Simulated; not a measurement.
# ReI2Br6, a composed functional: a self-consistent calculation at fixed positions

Program: an electronic-structure code (development build), plane waves with its own PAW datasets. The cell is a known structure type with other elements put in, at an estimated volume. It was generated, and needn't be a real material.

## Input

Lengths are in Å, energies in eV and positions fractional. Keys for the starting density, mixing and convergence are left out.

```yaml
crystal:
  lattice:
    - [7.221394, 0.0, 0.0]
    - [-3.610697, 2.084639, 6.126864]
    - [3.610697, -6.253916, 0.0]
  atoms:
    - { symbol: Re, position: [0.5, 0.5001, 0.5], spin: 2.0 }
    - { symbol: I, position: [0.7657, 0.297, 0.7657] }
    - { symbol: I, position: [0.2343, 0.703, 0.2343] }
    - { symbol: Br, position: [0.37217, 0.25641, 0.73167] }
    - { symbol: Br, position: [0.73167, 0.25641, 0.15257] }
    - { symbol: Br, position: [0.15257, 0.25641, 0.37217] }
    - { symbol: Br, position: [0.62783, 0.74359, 0.26833] }
    - { symbol: Br, position: [0.26833, 0.74359, 0.84743] }
    - { symbol: Br, position: [0.84743, 0.74359, 0.62783] }
kpoints:
  mp_grid: { grid: [3, 3, 3], shift: [0.0, 0.5, 0.0] }
magnetization:
  spin_polarized: true
scf:
  occupations: { method: fermi_dirac }
hamiltonian:
  pseudopotentials: { kind: paw }
  xc: { exchange: r2scan, correlation: pbesol }
basis:
  ecutwfc: 500
```

## Result

- Free energy: -42762.9709 eV per cell, -4751.4412 eV per atom (its zero depends on the PAW datasets)
- Energy extrapolated to zero smearing: -42762.9606 eV per cell
- Valence electrons: 91
- k-points at the start of the run: 14
- Spin: collinear
- Total spin moment of the cell: about -1.0 μB

Electrons near each atom are the smooth valence density's integral over a sphere (radii in Å: Re 1.40, I 1.40, Br 1.40). The spheres may overlap, only waves up to 11 Å⁻¹ are summed, and the values aren't ionic charges. The spin moments are the program's own, from other spheres that don't overlap.

| Atom | Electrons | Spin moment, μB |
|---|---|---|
| Re 1 | 13.24 | 1.68 |
| I 2 | 14.95 | -0.68 |
| I 3 | 14.95 | -0.68 |
| Br 4 | 6.09 | -0.14 |
| Br 5 | 6.09 | -0.14 |
| Br 6 | 6.09 | -0.14 |
| Br 7 | 6.09 | -0.14 |
| Br 8 | 6.09 | -0.14 |
| Br 9 | 6.09 | -0.14 |

Long-wave Fourier components of the smooth valence density, as its integral over the cell times exp(-iG·r), in electrons:

| h k l | d, Å | Re | Im |
|---|---|---|---|
| 0 1 0 | 6.127 | -22.5 | 0.01 |
| 0 0 1 | 5.921 | -12.2 | 0.00 |
| 1 0 0 | 5.921 | -12.2 | 0.00 |
| 1 -1 1 | 5.921 | -12.3 | -0.01 |
| 0 1 -1 | 5.170 | -9.66 | -0.01 |
| 1 0 1 | 5.170 | -9.65 | 0.00 |
| 1 -1 0 | 5.170 | -9.66 | 0.01 |
| 0 1 1 | 3.703 | 27.0 | -0.01 |
| 1 1 0 | 3.703 | 27.0 | -0.01 |
| 1 -2 1 | 3.703 | 27.0 | 0.01 |
| 1 0 -1 | 3.611 | 22.9 | 0.00 |
| 1 -1 2 | 3.611 | 22.9 | 0.01 |
| 2 -1 1 | 3.611 | 22.9 | 0.01 |
| 0 2 -1 | 3.169 | 2.45 | 0.01 |

This state isn't known to be the ground state.
